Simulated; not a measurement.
# Pr4Sb4Pd4, PBE: a self-consistent calculation at fixed positions

Program: an electronic-structure code (development build), plane waves with its own PAW datasets. The cell is a known structure type with other elements put in, then strained and with its atoms displaced. It was generated, and needn't be a real material.

## Input

Lengths are in Å, energies in eV and positions fractional. Keys for the starting density, mixing and convergence are left out.

```yaml
crystal:
  lattice:
    - [2.307314, 4.000462, -0.001937]
    - [-4.615538, 0.00052, 0.008097]
    - [-0.029129, 0.008772, 16.632518]
  atoms:
    - { symbol: Pr, position: [0.001854, 0.027792, 0.010698] }
    - { symbol: Pr, position: [0.089292, 0.06608, 0.50186] }
    - { symbol: Sb, position: [0.650696, 0.339181, 0.099719] }
    - { symbol: Sb, position: [0.352814, 0.719343, 0.613793] }
    - { symbol: Sb, position: [0.659277, 0.355024, 0.398474] }
    - { symbol: Sb, position: [0.284216, 0.620628, 0.87214] }
    - { symbol: Pd, position: [0.632313, 0.291988, 0.644043] }
    - { symbol: Pd, position: [0.354693, 0.712808, 0.152576] }
    - { symbol: Pd, position: [0.768871, 0.408832, 0.822745] }
    - { symbol: Pd, position: [0.318916, 0.706837, 0.353675] }
    - { symbol: Pr, position: [0.992498, 0.971499, 0.257086] }
    - { symbol: Pr, position: [0.964406, 0.984146, 0.750603] }
kpoints:
  mp_grid: { grid: [5, 5, 1], shift: [0.5, 0.0, 0.5] }
magnetization:
  spin_polarized: false
scf:
  occupations: { method: fermi_dirac }
  lower_state_search: "off"
hamiltonian:
  pseudopotentials: { kind: paw }
  xc: pbe
basis:
  ecutwfc: 420
```

## Result

- Free energy: -81574.2295 eV per cell, -6797.8525 eV per atom (its zero depends on the PAW datasets)
- Energy extrapolated to zero smearing: -81573.2344 eV per cell
- Valence electrons: 184
- k-points at the start of the run: 13
- Spin: not polarised

Electrons near each atom are the smooth valence density's integral over a sphere (radii in Å: Pr 1.40, Sb 1.40, Pd 1.40). The spheres may overlap, only waves up to 11 Å⁻¹ are summed, and the values aren't ionic charges.

| Atom | Electrons |
|---|---|
| Pr 1 | 10.40 |
| Pr 2 | 10.44 |
| Sb 3 | 13.27 |
| Sb 4 | 13.35 |
| Sb 5 | 13.26 |
| Sb 6 | 13.42 |
| Pd 7 | 17.43 |
| Pd 8 | 17.26 |
| Pd 9 | 17.64 |
| Pd 10 | 17.30 |
| Pr 11 | 10.36 |
| Pr 12 | 10.48 |

Long-wave Fourier components of the smooth valence density, as its integral over the cell times exp(-iG·r), in electrons:

| h k l | d, Å | Re | Im |
|---|---|---|---|
| 0 0 1 | 16.632 | -5.03 | 3.41 |
| 0 0 2 | 8.316 | -14.9 | -3.12 |
| 0 0 3 | 5.544 | -2.84 | -13.2 |
| 0 0 4 | 4.158 | -47.6 | -13.8 |
| 1 0 0 | 4.001 | -13.8 | -3.10 |
| 0 1 0 | 3.998 | -14.8 | 4.06 |
| 1 -1 0 | 3.998 | -25.9 | -5.49 |
| 0 1 1 | 3.891 | 11.3 | -4.80 |
| 1 0 1 | 3.891 | -8.06 | 10.4 |
| 1 -1 -1 | 3.889 | -6.12 | 8.95 |
| 1 0 -1 | 3.889 | 25.7 | -2.32 |
| 1 -1 1 | 3.885 | 12.0 | 3.28 |
| 0 1 -1 | 3.885 | -22.3 | 10.6 |
| 0 1 2 | 3.609 | 0.49 | -23.1 |

This state isn't known to be the ground state.
